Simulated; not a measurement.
# Cs4Ho4Cd4Te12, PBE: a self-consistent calculation at fixed positions

Program: an electronic-structure code (development build), plane waves with its own PAW datasets. The cell is strained, with displaced atoms. It was generated, and needn't be a real material.

## Input

Lengths are in Å, energies in eV and positions fractional. Keys for the starting density, mixing and convergence are left out.

```yaml
crystal:
  lattice:
    - [8.833327, -0.005034, -0.026176]
    - [2.21306, -8.308345, -0.025056]
    - [0.034315, -0.025841, -11.616559]
  atoms:
    - { symbol: Cs, position: [0.120879, 0.510139, 0.751912] }
    - { symbol: Cs, position: [0.623864, 0.502093, 0.750342] }
    - { symbol: Cs, position: [0.389778, 0.48948, 0.245391] }
    - { symbol: Cs, position: [0.876252, 0.480634, 0.250899] }
    - { symbol: Ho, position: [0.244437, 0.001379, 0.497625] }
    - { symbol: Ho, position: [0.749372, 0.005014, 0.498425] }
    - { symbol: Ho, position: [0.238826, 0.012349, 0.006926] }
    - { symbol: Ho, position: [0.746656, 0.011898, 0.007003] }
    - { symbol: Cd, position: [0.019338, 0.932187, 0.253989] }
    - { symbol: Cd, position: [0.515913, 0.920544, 0.236511] }
    - { symbol: Cd, position: [0.48746, 0.082129, 0.759986] }
    - { symbol: Cd, position: [0.963326, 0.101367, 0.754235] }
    - { symbol: Te, position: [0.055494, 0.757938, 0.448449] }
    - { symbol: Te, position: [0.563226, 0.755917, 0.455871] }
    - { symbol: Te, position: [0.436418, 0.248342, 0.956516] }
    - { symbol: Te, position: [0.941927, 0.240927, 0.958816] }
    - { symbol: Te, position: [0.424496, 0.243057, 0.548326] }
    - { symbol: Te, position: [0.926806, 0.247643, 0.547319] }
    - { symbol: Te, position: [0.082264, 0.743596, 0.04749] }
    - { symbol: Te, position: [0.569934, 0.750465, 0.043058] }
    - { symbol: Te, position: [0.233419, 0.115, 0.254267] }
    - { symbol: Te, position: [0.720829, 0.11197, 0.243054] }
    - { symbol: Te, position: [0.28848, 0.88492, 0.760847] }
    - { symbol: Te, position: [0.787446, 0.861265, 0.75295] }
kpoints:
  mp_grid: { grid: [2, 2, 2], shift: [0.5, 0.5, 0.0] }
magnetization:
  spin_polarized: false
scf:
  occupations: { method: fermi_dirac, width: 0.1023 }
  lower_state_search: "off"
hamiltonian:
  pseudopotentials: { kind: paw }
  xc: pbe
basis:
  ecutwfc: 420
```

## Result

- Free energy: -184751.6675 eV per cell, -7697.9861 eV per atom (its zero depends on the PAW datasets)
- Energy extrapolated to zero smearing: -184750.1772 eV per cell
- Valence electrons: 392
- k-points at the start of the run: 4
- Spin: not polarised

Electrons near each atom are the smooth valence density's integral over a sphere (radii in Å: Cs 1.40, Ho 1.40, Cd 1.40, Te 1.40). The spheres may overlap, only waves up to 11 Å⁻¹ are summed, and the values aren't ionic charges.

| Atom | Electrons |
|---|---|
| Cs 1 | 6.69 |
| Cs 2 | 6.69 |
| Cs 3 | 6.69 |
| Cs 4 | 6.69 |
| Ho 5 | 18.92 |
| Ho 6 | 18.91 |
| Ho 7 | 18.96 |
| Ho 8 | 18.95 |
| Cd 9 | 18.87 |
| Cd 10 | 18.90 |
| Cd 11 | 18.85 |
| Cd 12 | 18.82 |
| Te 13 | 14.21 |
| Te 14 | 14.16 |
| Te 15 | 14.22 |
| Te 16 | 14.26 |
| Te 17 | 14.19 |
| Te 18 | 14.22 |
| Te 19 | 14.14 |
| Te 20 | 14.18 |
| Te 21 | 14.30 |
| Te 22 | 14.30 |
| Te 23 | 14.20 |
| Te 24 | 14.18 |

Long-wave Fourier components of the smooth valence density, as its integral over the cell times exp(-iG·r), in electrons:

| h k l | d, Å | Re | Im |
|---|---|---|---|
| 0 0 1 | 11.616 | 5.19 | -2.77 |
| 1 0 0 | 8.534 | -0.52 | 1.87 |
| 0 1 0 | 8.307 | 158 | -6.41 |
| 1 1 0 | 6.910 | 0.14 | -2.29 |
| 1 0 1 | 6.893 | -6.57 | -1.49 |
| 1 0 -1 | 6.863 | -0.01 | -1.49 |
| 0 1 1 | 6.771 | 29.1 | -7.43 |
| 0 1 -1 | 6.743 | -26.1 | 3.80 |
| 1 1 1 | 5.958 | -0.42 | -2.33 |
| 1 1 -1 | 5.919 | 0.27 | 2.23 |
| 0 0 2 | 5.808 | 14.2 | -0.32 |
| 1 -1 0 | 5.308 | -1.11 | 2.43 |
| 1 -1 1 | 4.828 | -5.59 | 0.82 |
| 1 -1 -1 | 4.828 | -1.20 | 4.20 |

This state isn't known to be the ground state.
